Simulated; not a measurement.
# PdSnCu2S4, LDA +U: a self-consistent calculation at fixed positions

Program: an electronic-structure code (development build), plane waves with its own PAW datasets. The cell is a known structure type with other elements put in, then strained and with its atoms displaced. It was generated, and needn't be a real material.

## Input

Lengths are in Å, energies in eV and positions fractional. Keys for the starting density, mixing and convergence are left out.

```yaml
crystal:
  lattice:
    - [-0.119109, 5.433998, 0.025369]
    - [5.333418, -0.119109, 0.075282]
    - [2.533893, 2.632756, -5.116]
  atoms:
    - { symbol: Pd, position: [0.003602, 0.999849, 0.995901] }
    - { symbol: Sn, position: [0.483036, 0.490401, 0.999273] }
    - { symbol: Cu, position: [0.26496, 0.769423, 0.466393] }
    - { symbol: Cu, position: [0.751892, 0.244928, 0.507271] }
    - { symbol: S, position: [0.614842, 0.614908, 0.254456] }
    - { symbol: S, position: [0.377169, 0.88235, 0.731084] }
    - { symbol: S, position: [0.133529, 0.124162, 0.260031] }
    - { symbol: S, position: [0.865891, 0.387883, 0.745376] }
kpoints:
  mp_grid: { grid: [4, 4, 4], shift: [0.0, 0.0, 0.0] }
magnetization:
  spin_polarized: true
scf:
  occupations: { method: fermi_dirac }
hamiltonian:
  pseudopotentials: { kind: paw }
  xc: lda
  hubbard:
    projectors: all-electron-ortho-atomic
    sites:
      - { species: Cu, l: d, u_eff: 1.74 }
      - { species: Pd, l: d, u_eff: 3.63 }
    double_counting: amf
basis:
  ecutwfc: 420
```

## Result

- Free energy: -29315.2847 eV per cell, -3664.4106 eV per atom (its zero depends on the PAW datasets)
- Energy extrapolated to zero smearing: -29315.2177 eV per cell
- Valence electrons: 94
- k-points at the start of the run: 36
- Spin: collinear
- Total spin moment of the cell: about 0.5 μB

Electrons near each atom are the smooth valence density's integral over a sphere (radii in Å: Pd 1.40, Sn 1.40, Cu 1.40, S 1.32). The spheres may overlap, only waves up to 11 Å⁻¹ are summed, and the values aren't ionic charges. The spin moments are the program's own, from other spheres that don't overlap.

| Atom | Electrons | Spin moment, μB |
|---|---|---|
| Pd 1 | 17.43 | 0.28 |
| Sn 2 | 12.80 | 0.00 |
| Cu 3 | 18.92 | 0.01 |
| Cu 4 | 18.84 | 0.01 |
| S 5 | 5.55 | 0.01 |
| S 6 | 5.50 | 0.03 |
| S 7 | 5.68 | 0.02 |
| S 8 | 5.53 | 0.01 |

Long-wave Fourier components of the smooth valence density, as its integral over the cell times exp(-iG·r), in electrons:

| h k l | d, Å | Re | Im |
|---|---|---|---|
| 0 0 1 | 5.165 | -8.46 | -2.38 |
| 1 0 0 | 4.827 | 2.20 | -1.56 |
| 0 1 0 | 4.791 | 6.44 | -0.82 |
| 1 0 1 | 4.786 | 0.83 | -0.68 |
| 0 1 1 | 4.681 | 5.22 | -0.32 |
| 1 -1 0 | 3.890 | -8.61 | -0.48 |
| 1 1 1 | 3.721 | -8.88 | 2.42 |
| 1 -1 1 | 3.128 | 50.0 | -8.45 |
| 1 -1 -1 | 3.087 | 49.2 | 8.01 |
| 1 1 0 | 3.059 | 48.9 | -12.5 |
| 1 1 2 | 2.981 | 47.9 | 13.9 |
| 0 1 -1 | 2.930 | -2.41 | -0.08 |
| 1 0 -1 | 2.921 | 8.81 | -1.90 |
| 1 0 2 | 2.894 | 9.73 | 0.54 |

This state isn't known to be the ground state.
